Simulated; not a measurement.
# CrF6K2Na, r2SCAN: a self-consistent calculation at fixed positions

Program: an electronic-structure code (development build), plane waves with its own PAW datasets. The cell is disordered. It was generated, and needn't be a real material.

## Input

Lengths are in Å, energies in eV and positions fractional. Keys for the starting density, mixing and convergence are left out.

```yaml
crystal:
  lattice:
    - [6.04457, -0.681247, -0.444094]
    - [0.278211, 4.91198, 0.730087]
    - [-1.182741, -0.583154, 4.958284]
  atoms:
    - { symbol: Cr, position: [0.32338, 0.631247, 0.493467] }
    - { symbol: F, position: [0.845167, 0.987463, 0.534632] }
    - { symbol: F, position: [0.333607, 0.294385, 0.245633] }
    - { symbol: F, position: [0.074827, 0.253727, 0.277692] }
    - { symbol: F, position: [0.684735, 0.48964, 0.628705] }
    - { symbol: F, position: [0.815029, 0.116344, 0.164105] }
    - { symbol: F, position: [0.856547, 0.056158, 0.848735] }
    - { symbol: K, position: [0.282462, 0.120647, 0.768425] }
    - { symbol: K, position: [0.620423, 0.643857, 0.132585] }
    - { symbol: Na, position: [0.057728, 0.595513, 0.952728] }
kpoints:
  mp_grid: { grid: [3, 4, 4], shift: [0.0, 0.0, 0.0] }
magnetization:
  spin_polarized: false
scf:
  occupations: { method: methfessel_paxton, width: 0.0803 }
  lower_state_search: "off"
hamiltonian:
  pseudopotentials: { kind: paw }
  xc: r2scan
basis:
  ecutwfc: 500
```

## Result

- Free energy: -12801.5744 eV per cell, -1280.1574 eV per atom (its zero depends on the PAW datasets)
- Energy extrapolated to zero smearing: -12801.5734 eV per cell
- Valence electrons: 83
- k-points at the start of the run: 26
- Spin: not polarised

Electrons near each atom are the smooth valence density's integral over a sphere (radii in Å: Cr 1.40, F 0.96, K 1.40, Na 1.40). The spheres may overlap, only waves up to 11 Å⁻¹ are summed, and the values aren't ionic charges.

| Atom | Electrons |
|---|---|
| Cr 1 | 12.93 |
| F 2 | 6.63 |
| F 3 | 6.75 |
| F 4 | 6.71 |
| F 5 | 6.68 |
| F 6 | 6.66 |
| F 7 | 6.62 |
| K 8 | 7.92 |
| K 9 | 7.91 |
| Na 10 | 8.31 |

Long-wave Fourier components of the smooth valence density, as its integral over the cell times exp(-iG·r), in electrons:

| h k l | d, Å | Re | Im |
|---|---|---|---|
| 1 0 0 | 5.832 | 5.37 | -1.83 |
| 0 1 0 | 4.963 | -4.99 | -5.37 |
| 0 0 1 | 4.916 | -3.61 | -3.34 |
| 1 0 -1 | 4.435 | 11.7 | 4.57 |
| 1 -1 0 | 3.904 | 12.8 | 18.4 |
| 1 1 0 | 3.667 | 9.95 | 4.12 |
| 0 1 -1 | 3.496 | 9.84 | -8.09 |
| 0 1 1 | 3.489 | -3.32 | 0.97 |
| 1 -1 -1 | 3.386 | -17.0 | -0.65 |
| 1 0 1 | 3.320 | 5.41 | 7.58 |
| 1 1 -1 | 3.233 | -11.7 | -1.80 |
| 2 0 0 | 2.916 | -15.2 | 10.4 |
| 2 0 -1 | 2.897 | 13.8 | -6.41 |
| 1 -1 1 | 2.809 | 7.58 | -10.9 |

This state isn't known to be the ground state.
